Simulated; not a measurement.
# HoS2Eu, PBE: a self-consistent calculation at fixed positions

Program: an electronic-structure code (development build), plane waves with its own PAW datasets. The cell is a known structure type with other elements put in, at an estimated volume. It was generated, and needn't be a real material.

## Input

Lengths are in Å, energies in eV and positions fractional. Keys for the starting density, mixing and convergence are left out.

```yaml
crystal:
  lattice:
    - [2.06249736, 3.57234885, 0.0]
    - [-2.06249736, 3.57234885, 0.0]
    - [0.0, -2.38156256, 6.89763]
  atoms:
    - { symbol: Ho, position: [0.0, 0.0, 0.0], spin: 4.0 }
    - { symbol: S, position: [0.25749, 0.25749, 0.77247] }
    - { symbol: S, position: [0.74251, 0.74251, 0.22753] }
    - { symbol: Eu, position: [0.5, 0.5, 0.5], spin: -7.0 }
kpoints:
  mp_grid: { grid: [5, 5, 3], shift: [0.0, 0.0, 0.0] }
magnetization:
  spin_polarized: true
scf:
  occupations: { method: methfessel_paxton, width: 0.0528 }
hamiltonian:
  pseudopotentials: { kind: paw }
  xc: pbe
basis:
  ecutwfc: 420
```

## Result

- Free energy: -21898.4590 eV per cell, -5474.6148 eV per atom (its zero depends on the PAW datasets)
- Energy extrapolated to zero smearing: -21898.4587 eV per cell
- Valence electrons: 50
- k-points at the start of the run: 38 (the crystal's symmetry wasn't imposed)
- Spin: collinear
- Total spin moment of the cell: about -3.7 μB

Electrons near each atom are the smooth valence density's integral over a sphere (radii in Å: Ho 1.40, S 1.32, Eu 1.40). The spheres may overlap, only waves up to 11 Å⁻¹ are summed, and the values aren't ionic charges. The spin moments are the program's own, from other spheres that don't overlap.

| Atom | Electrons | Spin moment, μB |
|---|---|---|
| Ho 1 | 18.88 | 3.37 |
| S 2 | 5.38 | 0.02 |
| S 3 | 5.38 | 0.02 |
| Eu 4 | 14.80 | -6.81 |

Long-wave Fourier components of the smooth valence density, as its integral over the cell times exp(-iG·r), in electrons:

| h k l | d, Å | Re | Im |
|---|---|---|---|
| 0 0 1 | 6.898 | 5.50 | 0.00 |
| 0 1 0 | 3.520 | 3.58 | 0.00 |
| 1 0 0 | 3.520 | 3.58 | 0.00 |
| 1 1 -1 | 3.520 | 3.58 | 0.00 |
| 0 0 2 | 3.449 | 19.3 | 0.00 |
| 0 1 -1 | 3.377 | 18.9 | 0.00 |
| 1 0 -1 | 3.377 | 18.9 | 0.00 |
| 1 1 0 | 3.377 | 18.9 | 0.00 |
| 0 1 1 | 2.940 | 28.1 | 0.00 |
| 1 0 1 | 2.940 | 28.1 | 0.00 |
| 1 1 -2 | 2.940 | 28.1 | 0.00 |
| 1 1 1 | 2.704 | 2.73 | 0.00 |
| 0 1 -2 | 2.704 | 2.73 | 0.00 |
| 1 0 -2 | 2.704 | 2.73 | 0.00 |

This state isn't known to be the ground state. An open f shell has many self-consistent states, and a run often ends in a higher one.
